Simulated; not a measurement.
# Pt3ZnSc3SnB, BLYP: a self-consistent calculation at fixed positions

Program: an electronic-structure code (development build), plane waves with its own PAW datasets. The cell is a stack of two films. It was generated, and needn't be a real material.

## Input

Lengths are in Å, energies in eV and positions fractional. Keys for the starting density, mixing and convergence are left out.

```yaml
crystal:
  lattice:
    - [4.16353, -0.038757, -0.060932]
    - [0.038757, -4.303614, 0.032542]
    - [-0.131697, -0.070337, 9.315754]
  atoms:
    - { symbol: Pt, position: [0.397448, 0.96461, 0.084511] }
    - { symbol: Pt, position: [0.904793, 0.46951, 0.092092] }
    - { symbol: Pt, position: [0.397438, 0.500934, 0.285284] }
    - { symbol: Zn, position: [0.890119, 0.008439, 0.270272] }
    - { symbol: Sc, position: [0.33157, 0.901094, 0.504348] }
    - { symbol: Sc, position: [0.326939, 0.42339, 0.804722] }
    - { symbol: Sc, position: [0.833902, 0.884049, 0.794939] }
    - { symbol: Sn, position: [0.827165, 0.395025, 0.513023] }
    - { symbol: B, position: [0.299519, 0.883275, 0.799613] }
kpoints:
  mp_grid: { grid: [4, 4, 2], shift: [0.5, 0.0, 0.0] }
magnetization:
  spin_polarized: false
scf:
  occupations: { method: fermi_dirac, width: 0.0884 }
hamiltonian:
  pseudopotentials: { kind: paw }
  xc: blyp
basis:
  ecutwfc: 420
```

## Result

- Free energy: -53599.1199 eV per cell, -5955.4578 eV per atom (its zero depends on the PAW datasets)
- Energy extrapolated to zero smearing: -53599.0305 eV per cell
- Valence electrons: 116
- k-points at the start of the run: 16
- Spin: not polarised

Electrons near each atom are the smooth valence density's integral over a sphere (radii in Å: Pt 1.40, Zn 1.40, Sc 1.40, Sn 1.40, B 1.15). The spheres may overlap, only waves up to 11 Å⁻¹ are summed, and the values aren't ionic charges.

| Atom | Electrons |
|---|---|
| Pt 1 | 16.81 |
| Pt 2 | 16.84 |
| Pt 3 | 16.98 |
| Zn 4 | 11.31 |
| Sc 5 | 9.57 |
| Sc 6 | 9.90 |
| Sc 7 | 10.00 |
| Sn 8 | 12.41 |
| B 9 | 3.19 |

Long-wave Fourier components of the smooth valence density, as its integral over the cell times exp(-iG·r), in electrons:

| h k l | d, Å | Re | Im |
|---|---|---|---|
| 0 0 1 | 9.312 | 7.66 | -22.4 |
| 0 0 2 | 4.656 | -6.38 | -8.13 |
| 0 1 0 | 4.303 | -5.34 | 1.49 |
| 1 0 0 | 4.162 | -2.50 | -2.67 |
| 0 1 1 | 3.929 | 0.45 | 6.89 |
| 0 1 -1 | 3.883 | 6.25 | -1.44 |
| 1 0 -1 | 3.841 | 0.48 | -5.12 |
| 1 0 1 | 3.759 | 0.08 | -0.36 |
| 0 1 2 | 3.185 | -0.72 | -4.81 |
| 1 0 -2 | 3.148 | -2.24 | 6.74 |
| 0 1 -2 | 3.136 | 2.20 | -1.21 |
| 0 0 3 | 3.104 | -18.4 | -11.7 |
| 1 0 2 | 3.059 | 5.63 | -1.00 |
| 1 1 0 | 3.020 | 2.39 | -7.73 |

This state isn't known to be the ground state.
